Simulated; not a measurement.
# ScS, PBE: a self-consistent calculation at fixed positions

Program: an electronic-structure code (development build), plane waves with its own PAW datasets. The cell is strained, with displaced atoms. It was generated, and needn't be a real material.

## Input

Lengths are in Å, energies in eV and positions fractional. Keys for the starting density, mixing and convergence are left out.

```yaml
crystal:
  lattice:
    - [-0.090256, 2.506811, 2.509276]
    - [2.574826, -0.161212, 2.580232]
    - [2.469525, 2.472466, -0.055911]
  atoms:
    - { symbol: Sc, position: [0.492087, 0.525424, 0.432555] }
    - { symbol: S, position: [0.941147, 0.023887, 0.968295] }
kpoints:
  mp_grid: { grid: [6, 6, 6], shift: [0.0, 0.0, 0.0] }
magnetization:
  spin_polarized: false
scf:
  occupations: { method: fermi_dirac }
  lower_state_search: "off"
hamiltonian:
  pseudopotentials: { kind: paw }
  xc: pbe
basis:
  ecutwfc: 420
```

## Result

- Free energy: -3041.5114 eV per cell, -1520.7557 eV per atom (its zero depends on the PAW datasets)
- Energy extrapolated to zero smearing: -3041.4965 eV per cell
- Valence electrons: 17
- k-points at the start of the run: 112
- Spin: not polarised

Electrons near each atom are the smooth valence density's integral over a sphere (radii in Å: Sc 1.40, S 1.32). The spheres may overlap, only waves up to 11 Å⁻¹ are summed, and the values aren't ionic charges.

| Atom | Electrons |
|---|---|
| Sc 1 | 9.79 |
| S 2 | 5.61 |

Long-wave Fourier components of the smooth valence density, as its integral over the cell times exp(-iG·r), in electrons:

| h k l | d, Å | Re | Im |
|---|---|---|---|
| 0 1 0 | 3.097 | -3.66 | 0.62 |
| 1 0 0 | 2.986 | -3.86 | 0.68 |
| 0 0 1 | 2.932 | -3.16 | -2.08 |
| 1 1 1 | 2.848 | -3.56 | -0.88 |
| 1 1 0 | 2.570 | 7.35 | -0.19 |
| 1 0 1 | 2.562 | 6.50 | 3.53 |
| 0 1 1 | 2.562 | 7.21 | 1.53 |
| 1 -1 0 | 1.885 | 4.17 | 1.08 |
| 0 1 -1 | 1.861 | 3.57 | -2.20 |
| 1 2 1 | 1.817 | 3.93 | 0.67 |
| 1 0 -1 | 1.812 | 3.72 | -1.18 |
| 2 1 1 | 1.772 | 3.42 | 1.49 |
| 1 1 2 | 1.747 | 2.72 | 2.41 |
| 1 -1 1 | 1.601 | -2.20 | -1.62 |

This state isn't known to be the ground state.
